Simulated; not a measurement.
# Lu2Ir3Os, HSE06: a self-consistent calculation at fixed positions

Program: an electronic-structure code (development build), plane waves with its own PAW datasets. The cell is a crystal's, with a point defect. It was generated, and needn't be a real material.

## Input

Lengths are in Å, energies in eV and positions fractional. Keys for the starting density, mixing and convergence are left out.

```yaml
crystal:
  lattice:
    - [0.076146, 3.854155, 3.896818]
    - [3.692764, 0.187406, 3.785559]
    - [3.887636, 3.937767, -0.007467]
  atoms:
    - { symbol: Lu, position: [0.947756, 0.011402, 0.011883] }
    - { symbol: Lu, position: [0.274239, 0.206817, 0.293988] }
    - { symbol: Ir, position: [0.639185, 0.626568, 0.59537], spin: 1.0 }
    - { symbol: Ir, position: [0.147348, 0.621073, 0.613679], spin: 1.0 }
    - { symbol: Ir, position: [0.591878, 0.660456, 0.131371], spin: -1.0 }
    - { symbol: Os, position: [0.617713, 0.116185, 0.630957], spin: -2.0 }
kpoints:
  mp_grid: { grid: [4, 4, 4], shift: [0, 0, 0] }
magnetization:
  spin_polarized: true
scf:
  occupations: { method: fermi_dirac, width: 0.017 }
hamiltonian:
  pseudopotentials: { kind: paw }
  xc: hse06
basis:
  ecutwfc: 420
```

## Result

- Free energy: -76664.2444 eV per cell, -12777.3741 eV per atom (its zero depends on the PAW datasets)
- Energy extrapolated to zero smearing: -76664.2437 eV per cell
- Valence electrons: 117
- k-points at the start of the run: 36
- Spin: collinear
- Total spin moment of the cell: about -0.6 μB

Electrons near each atom are the smooth valence density's integral over a sphere (radii in Å: Lu 1.40, Ir 1.40, Os 1.40). The spheres may overlap, only waves up to 11 Å⁻¹ are summed, and the values aren't ionic charges. The spin moments are the program's own, from other spheres that don't overlap.

| Atom | Electrons | Spin moment, μB |
|---|---|---|
| Lu 1 | 22.87 | 0.02 |
| Lu 2 | 22.98 | 0.02 |
| Ir 3 | 16.17 | -0.06 |
| Ir 4 | 16.17 | -0.04 |
| Ir 5 | 16.17 | -0.07 |
| Os 6 | 14.98 | -0.45 |

Long-wave Fourier components of the smooth valence density, as its integral over the cell times exp(-iG·r), in electrons:

| h k l | d, Å | Re | Im |
|---|---|---|---|
| 0 0 1 | 4.497 | -5.45 | -6.00 |
| 1 1 1 | 4.484 | 4.24 | 7.25 |
| 1 0 0 | 4.362 | -4.19 | 1.29 |
| 0 1 0 | 4.195 | 9.23 | 0.11 |
| 1 1 0 | 3.842 | -1.64 | 1.51 |
| 1 0 1 | 3.794 | 1.21 | 13.7 |
| 0 1 1 | 3.743 | 5.95 | -3.87 |
| 1 1 2 | 2.767 | 30.3 | -6.30 |
| 2 1 1 | 2.739 | 28.6 | 6.97 |
| 1 0 -1 | 2.726 | 30.0 | 6.28 |
| 0 1 -1 | 2.662 | 30.2 | 7.13 |
| 1 2 1 | 2.639 | 31.8 | -0.60 |
| 1 -1 0 | 2.573 | 28.5 | 3.98 |
| 2 1 2 | 2.346 | 16.6 | -16.2 |

This state isn't known to be the ground state.
